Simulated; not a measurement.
# LiBC4Br4, r2SCAN: a self-consistent calculation at fixed positions

Program: an electronic-structure code (development build), plane waves with its own PAW datasets. The cell is a known structure type with other elements put in, at an estimated volume. It was generated, and needn't be a real material.

## Input

Lengths are in Å, energies in eV and positions fractional. Keys for the starting density, mixing and convergence are left out.

```yaml
crystal:
  lattice:
    - [7.263597, 0.0, 0.0]
    - [0.0, 7.263597, 0.0]
    - [0.0, 0.0, 7.263597]
  atoms:
    - { symbol: Li, position: [0.5, 0.5, 0.5] }
    - { symbol: B, position: [0.0, 0.0, 0.0] }
    - { symbol: C, position: [0.83314, 0.16686, 0.16686] }
    - { symbol: C, position: [0.16686, 0.16686, 0.83314] }
    - { symbol: C, position: [0.16686, 0.83314, 0.16686] }
    - { symbol: C, position: [0.83314, 0.83314, 0.83314] }
    - { symbol: Br, position: [0.7129, 0.2871, 0.2871] }
    - { symbol: Br, position: [0.2871, 0.2871, 0.7129] }
    - { symbol: Br, position: [0.2871, 0.7129, 0.2871] }
    - { symbol: Br, position: [0.7129, 0.7129, 0.7129] }
kpoints:
  mp_grid: { grid: [3, 3, 3], shift: [0.5, 0.5, 0.5] }
magnetization:
  spin_polarized: false
scf:
  occupations: { method: gaussian, width: 0.1124 }
  lower_state_search: "off"
hamiltonian:
  pseudopotentials: { kind: paw }
  xc: r2scan
basis:
  ecutwfc: 500
```

## Result

- Free energy: -12508.5309 eV per cell, -1250.8531 eV per atom (its zero depends on the PAW datasets)
- Energy extrapolated to zero smearing: -12508.4868 eV per cell
- Valence electrons: 50
- k-points at the start of the run: 4
- Spin: not polarised

Electrons near each atom are the smooth valence density's integral over a sphere (radii in Å: Li 1.40, B 1.15, C 1.06, Br 1.40). The spheres may overlap, only waves up to 11 Å⁻¹ are summed, and the values aren't ionic charges.

| Atom | Electrons |
|---|---|
| Li 1 | 2.38 |
| B 2 | 1.92 |
| C 3 | 4.01 |
| C 4 | 4.01 |
| C 5 | 4.01 |
| C 6 | 4.01 |
| Br 7 | 6.85 |
| Br 8 | 6.85 |
| Br 9 | 6.85 |
| Br 10 | 6.85 |

Long-wave Fourier components of the smooth valence density, as its integral over the cell times exp(-iG·r), in electrons:

| h k l | d, Å | Re | Im |
|---|---|---|---|
| 0 0 1 | 7.264 | 2.07 | 0.00 |
| 0 1 0 | 7.264 | 2.07 | 0.00 |
| 1 0 0 | 7.264 | 2.07 | 0.00 |
| 0 1 1 | 5.136 | 8.77 | 0.00 |
| 0 1 -1 | 5.136 | 8.77 | 0.00 |
| 1 0 1 | 5.136 | 8.77 | 0.00 |
| 1 0 -1 | 5.136 | 8.77 | 0.00 |
| 1 1 0 | 5.136 | 8.77 | 0.00 |
| 1 -1 0 | 5.136 | 8.77 | 0.00 |
| 1 1 1 | 4.194 | 1.04 | -23.5 |
| 1 1 -1 | 4.194 | 1.04 | 23.5 |
| 1 -1 1 | 4.194 | 1.04 | 23.5 |
| 1 -1 -1 | 4.194 | 1.04 | -23.5 |
| 0 0 2 | 3.632 | -15.3 | 0.00 |

This state isn't known to be the ground state.
